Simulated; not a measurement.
# Se8B4Y2Ga, r2SCAN: a self-consistent calculation at fixed positions

Program: an electronic-structure code (development build), plane waves with its own PAW datasets. The cell is a crystal's, with a point defect. It was generated, and needn't be a real material.

## Input

Lengths are in Å, energies in eV and positions fractional. Keys for the starting density, mixing and convergence are left out.

```yaml
crystal:
  lattice:
    - [6.795307, -0.103203, -0.021022]
    - [3.51954, -7.866149, -0.061174]
    - [2.223452, -0.069845, -5.712347]
  atoms:
    - { symbol: Se, position: [0.280636, 0.037271, 0.748466] }
    - { symbol: Se, position: [0.299593, 0.981742, 0.251021] }
    - { symbol: B, position: [0.865502, 0.744753, 0.630587] }
    - { symbol: B, position: [0.598639, 0.272959, 0.134463] }
    - { symbol: B, position: [0.43846, 0.050963, 0.939124] }
    - { symbol: B, position: [0.468935, 0.973679, 0.44776] }
    - { symbol: Se, position: [0.420868, 0.275388, 0.951917] }
    - { symbol: Se, position: [0.698396, 0.726892, 0.459543] }
    - { symbol: "Y", position: [0.877515, 0.322947, 0.532596] }
    - { symbol: "Y", position: [0.208562, 0.68479, 0.040256] }
    - { symbol: Se, position: [0.67717, 0.103894, 0.3295] }
    - { symbol: Se, position: [0.764822, 0.906115, 0.827505] }
    - { symbol: Se, position: [0.142971, 0.57142, 0.577382] }
    - { symbol: Se, position: [0.711878, 0.431079, 0.063274] }
    - { symbol: Ga, position: [0.39112, 0.255531, 0.622387] }
kpoints:
  mp_grid: { grid: [3, 3, 3], shift: [0.5, 0.0, 0.5] }
magnetization:
  spin_polarized: false
scf:
  occupations: { method: fermi_dirac, width: 0.1169 }
  lower_state_search: "off"
hamiltonian:
  pseudopotentials: { kind: paw }
  xc: r2scan
total_charge: 2
basis:
  ecutwfc: 500
```

## Result

- Free energy: -55978.9809 eV per cell, -3731.9321 eV per atom (its zero depends on the PAW datasets)
- Energy extrapolated to zero smearing: -55978.8769 eV per cell
- Valence electrons: 173
- k-points at the start of the run: 14
- Spin: not polarised

Electrons near each atom are the smooth valence density's integral over a sphere (radii in Å: Se 1.40, B 1.15, Y 1.40, Ga 1.40). The spheres may overlap, only waves up to 11 Å⁻¹ are summed, and the values aren't ionic charges.

| Atom | Electrons |
|---|---|
| Se 1 | 15.75 |
| Se 2 | 15.43 |
| B 3 | 3.74 |
| B 4 | 3.75 |
| B 5 | 3.62 |
| B 6 | 3.43 |
| Se 7 | 15.75 |
| Se 8 | 15.39 |
| Y 9 | 8.51 |
| Y 10 | 8.48 |
| Se 11 | 15.74 |
| Se 12 | 15.63 |
| Se 13 | 15.35 |
| Se 14 | 15.33 |
| Ga 15 | 12.86 |

Long-wave Fourier components of the smooth valence density, as its integral over the cell times exp(-iG·r), in electrons:

| h k l | d, Å | Re | Im |
|---|---|---|---|
| 0 1 0 | 7.811 | 18.3 | -14.5 |
| 1 1 0 | 5.911 | -27.0 | 18.0 |
| 1 0 0 | 5.813 | -29.1 | 1.16 |
| 0 0 1 | 5.705 | -8.50 | 9.52 |
| 1 1 1 | 5.076 | 5.18 | -20.2 |
| 1 0 1 | 4.978 | 2.59 | 3.53 |
| 0 1 1 | 4.635 | 0.78 | -12.1 |
| 0 1 -1 | 4.580 | -1.62 | -10.5 |
| 1 2 0 | 4.068 | -12.6 | -16.6 |
| 1 -1 0 | 3.973 | -10.3 | -32.0 |
| 0 2 0 | 3.906 | 4.40 | -2.17 |
| 1 2 1 | 3.779 | -16.3 | 10.2 |
| 1 -1 1 | 3.659 | 4.77 | 1.41 |
| 1 1 -1 | 3.538 | 37.7 | 19.9 |

This state isn't known to be the ground state.
